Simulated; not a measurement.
# HgCu2I4, r2SCAN: a self-consistent calculation at fixed positions

Program: an electronic-structure code (development build), plane waves with its own PAW datasets. The cell is a slab in vacuum. It was generated, and needn't be a real material.

## Input

Lengths are in Å, energies in eV and positions fractional. Keys for the starting density, mixing and convergence are left out.

```yaml
crystal:
  lattice:
    - [8.321279, 0.0, 0.0]
    - [-3.916581, 7.38823, 0.0]
    - [0.0, 0.0, 18.28119119]
  atoms:
    - { symbol: Hg, position: [0.787593, 0.218393, 0.52143775] }
    - { symbol: Cu, position: [0.268712, 0.733606, 0.53504124] }
    - { symbol: Cu, position: [0.299567, 0.244767, 0.52786682] }
    - { symbol: I, position: [0.128294, 0.889039, 0.48290832] }
    - { symbol: I, position: [0.602363, 0.373661, 0.46933903] }
    - { symbol: I, position: [0.151665, 0.407393, 0.48299743] }
    - { symbol: I, position: [0.620561, 0.881496, 0.46495876] }
kpoints:
  mp_grid: { grid: [3, 3, 1], shift: [0.5, 0.5, 0.0] }
magnetization:
  spin_polarized: false
scf:
  occupations: { method: cold, width: 0.2524 }
  lower_state_search: "off"
hamiltonian:
  pseudopotentials: { kind: paw }
  xc: r2scan
efield:
  axis: 3
  dipole_correction: true
  amplitude: -0.085
basis:
  ecutwfc: 500
```

## Result

- Free energy: -57201.5627 eV per cell, -8171.6518 eV per atom (its zero depends on the PAW datasets)
- Energy extrapolated to zero smearing: -57201.5627 eV per cell
- Valence electrons: 126
- k-points at the start of the run: 5
- Spin: not polarised

Electrons near each atom are the smooth valence density's integral over a sphere (radii in Å: Hg 1.40, Cu 1.40, I 1.40). The spheres may overlap, only waves up to 11 Å⁻¹ are summed, and the values aren't ionic charges.

| Atom | Electrons |
|---|---|
| Hg 1 | 18.61 |
| Cu 2 | 18.45 |
| Cu 3 | 18.52 |
| I 4 | 15.17 |
| I 5 | 15.16 |
| I 6 | 15.18 |
| I 7 | 15.08 |

Long-wave Fourier components of the smooth valence density, as the integral over the cell of the density times exp(-iG·r), in electrons:

| h k l | d, Å | Re | Im |
|---|---|---|---|
| 0 0 1 | 18.281 | -122 | -0.46 |
| 0 0 2 | 9.141 | 112 | 0.46 |
| 0 1 0 | 7.388 | 2.01 | -16.8 |
| 1 0 0 | 7.352 | -7.27 | -21.1 |
| 1 -1 0 | 7.147 | -15.5 | 5.41 |
| 0 1 1 | 6.850 | -0.01 | 16.5 |
| 0 1 -1 | 6.850 | -3.78 | 16.9 |
| 1 0 1 | 6.821 | 12.7 | 22.6 |
| 1 0 -1 | 6.821 | 0.75 | 18.9 |
| 1 -1 1 | 6.657 | 14.6 | -8.36 |
| 1 -1 -1 | 6.657 | 15.4 | -2.00 |
| 0 0 3 | 6.094 | -97.4 | 0.24 |
| 0 1 2 | 5.746 | -2.04 | -15.9 |
| 0 1 -2 | 5.746 | 5.19 | -16.6 |

This state isn't known to be the ground state.
